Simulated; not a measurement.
# OCH2, r2SCAN: a self-consistent calculation at fixed positions

Program: an electronic-structure code (development build), plane waves with its own PAW datasets. The system is an isolated atom, molecule or cluster in a periodic box.

## Input

Lengths are in Å, energies in eV and positions fractional. Keys for the starting density, mixing and convergence are left out.

```yaml
crystal:
  lattice:
    - [9.344393, 0.0, 0.0]
    - [0.0, 10.476757, 0.0]
    - [0.0, 0.0, 10.676453]
  atoms:
    - { symbol: O, position: [0.529348155, 0.433066461, 0.58806957] }
    - { symbol: C, position: [0.505384441, 0.482258309, 0.488130201] }
    - { symbol: H, position: [0.518405594, 0.580217815, 0.470357918] }
    - { symbol: H, position: [0.470651845, 0.419782185, 0.41193043] }
kpoints:
  mp_grid: { grid: [1, 1, 1], shift: [0.0, 0.0, 0.0] }
magnetization:
  spin_polarized: false
scf:
  occupations: { method: fermi_dirac }
  lower_state_search: "off"
hamiltonian:
  pseudopotentials: { kind: paw }
  xc: r2scan
basis:
  ecutwfc: 500
```

## Result

- Free energy: -850.5882 eV per cell, -212.6470 eV per atom (its zero depends on the PAW datasets)
- Energy extrapolated to zero smearing: -850.5882 eV per cell
- Valence electrons: 12
- k-points at the start of the run: 1
- Spin: not polarised

Electrons near each atom are the smooth valence density's integral over a sphere (radii in Å: O 0.95, C 1.06, H 0.66). The spheres may overlap, only waves up to 11 Å⁻¹ are summed, and the values aren't ionic charges.

| Atom | Electrons |
|---|---|
| O 1 | 5.94 |
| C 2 | 5.12 |
| H 3 | 0.94 |
| H 4 | 0.89 |

Long-wave Fourier components of the smooth valence density, as its integral over the cell times exp(-iG·r), in electrons:

| h k l | d, Å | Re | Im |
|---|---|---|---|
| 0 0 1 | 10.677 | -10.5 | 2.32 |
| 0 1 0 | 10.477 | -10.8 | -2.92 |
| 1 0 0 | 9.344 | -11.4 | 1.18 |
| 0 1 1 | 7.478 | 10.6 | 0.35 |
| 0 1 -1 | 7.478 | 8.33 | 4.45 |
| 1 0 1 | 7.032 | 9.28 | -3.18 |
| 1 0 -1 | 7.032 | 10.6 | 1.19 |
| 1 1 0 | 6.974 | 10.5 | 1.70 |
| 1 -1 0 | 6.974 | 9.88 | -3.80 |
| 1 1 1 | 5.838 | -9.70 | 0.82 |
| 1 1 -1 | 5.838 | -8.73 | -3.59 |
| 1 -1 1 | 5.838 | -7.06 | 4.82 |
| 1 -1 -1 | 5.838 | -10.3 | 1.50 |
| 0 0 2 | 5.338 | 6.74 | -3.50 |

This state isn't known to be the ground state.
